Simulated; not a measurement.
# Ho2Pt6, PBE: a self-consistent calculation at fixed positions

Program: an electronic-structure code (development build), plane waves with its own PAW datasets. The cell is strained, with displaced atoms. It was generated, and needn't be a real material.

## Input

Lengths are in Å, energies in eV and positions fractional. Keys for the starting density, mixing and convergence are left out.

```yaml
crystal:
  lattice:
    - [3.944204, 0.021898, -4.022332]
    - [-0.03545, 4.07854, -0.057348]
    - [4.0736, -0.092797, 4.151727]
  atoms:
    - { symbol: Ho, position: [0.99851, 0.000156, 0.997574], spin: 4.0 }
    - { symbol: Ho, position: [0.493508, 0.996703, 0.489358], spin: -4.0 }
    - { symbol: Pt, position: [0.241812, 0.483153, 0.7549] }
    - { symbol: Pt, position: [0.738434, 0.513123, 0.24795] }
    - { symbol: Pt, position: [0.997834, 0.014477, 0.509047] }
    - { symbol: Pt, position: [0.51899, 0.997785, 0.017964] }
    - { symbol: Pt, position: [0.239322, 0.537559, 0.263649] }
    - { symbol: Pt, position: [0.732377, 0.484749, 0.72902] }
kpoints:
  mp_grid: { grid: [3, 5, 3], shift: [0.0, 0.0, 0.0] }
magnetization:
  spin_polarized: true
scf:
  occupations: { method: fermi_dirac }
hamiltonian:
  pseudopotentials: { kind: paw }
  xc: pbe
basis:
  ecutwfc: 420
```

## Result

- Free energy: -97783.2702 eV per cell, -12222.9088 eV per atom (its zero depends on the PAW datasets)
- Energy extrapolated to zero smearing: -97783.1833 eV per cell
- Valence electrons: 150
- k-points at the start of the run: 23
- Spin: collinear
- Total spin moment of the cell: about 0.0 μB

Electrons near each atom are the smooth valence density's integral over a sphere (radii in Å: Ho 1.40, Pt 1.40). The spheres may overlap, only waves up to 11 Å⁻¹ are summed, and the values aren't ionic charges. The spin moments are the program's own, from other spheres that don't overlap.

| Atom | Electrons | Spin moment, μB |
|---|---|---|
| Ho 1 | 19.14 | 3.83 |
| Ho 2 | 19.25 | -3.84 |
| Pt 3 | 17.05 | 0.00 |
| Pt 4 | 17.10 | 0.00 |
| Pt 5 | 17.10 | -0.01 |
| Pt 6 | 17.09 | 0.00 |
| Pt 7 | 17.09 | -0.01 |
| Pt 8 | 17.07 | -0.01 |

Long-wave Fourier components of the smooth valence density, as its integral over the cell times exp(-iG·r), in electrons:

| h k l | d, Å | Re | Im |
|---|---|---|---|
| 0 0 1 | 5.813 | -2.75 | -1.89 |
| 1 0 0 | 5.632 | -0.89 | 1.40 |
| 1 0 -1 | 4.084 | 5.01 | -1.54 |
| 0 1 0 | 4.077 | 5.59 | 0.84 |
| 1 0 1 | 4.007 | 5.69 | 4.25 |
| 0 1 -1 | 3.389 | -4.28 | 2.45 |
| 1 1 0 | 3.314 | 2.50 | -0.47 |
| 1 -1 0 | 3.291 | -0.86 | 2.25 |
| 0 1 1 | 3.289 | 8.22 | -0.80 |
| 1 1 -1 | 2.926 | 5.13 | 1.82 |
| 0 0 2 | 2.907 | 5.36 | -1.97 |
| 1 -1 1 | 2.882 | 5.38 | 6.49 |
| 1 -1 -1 | 2.846 | 6.13 | -3.62 |
| 1 1 1 | 2.834 | 4.68 | 5.09 |

This state isn't known to be the ground state. An open f shell has many self-consistent states, and a run often ends in a higher one.
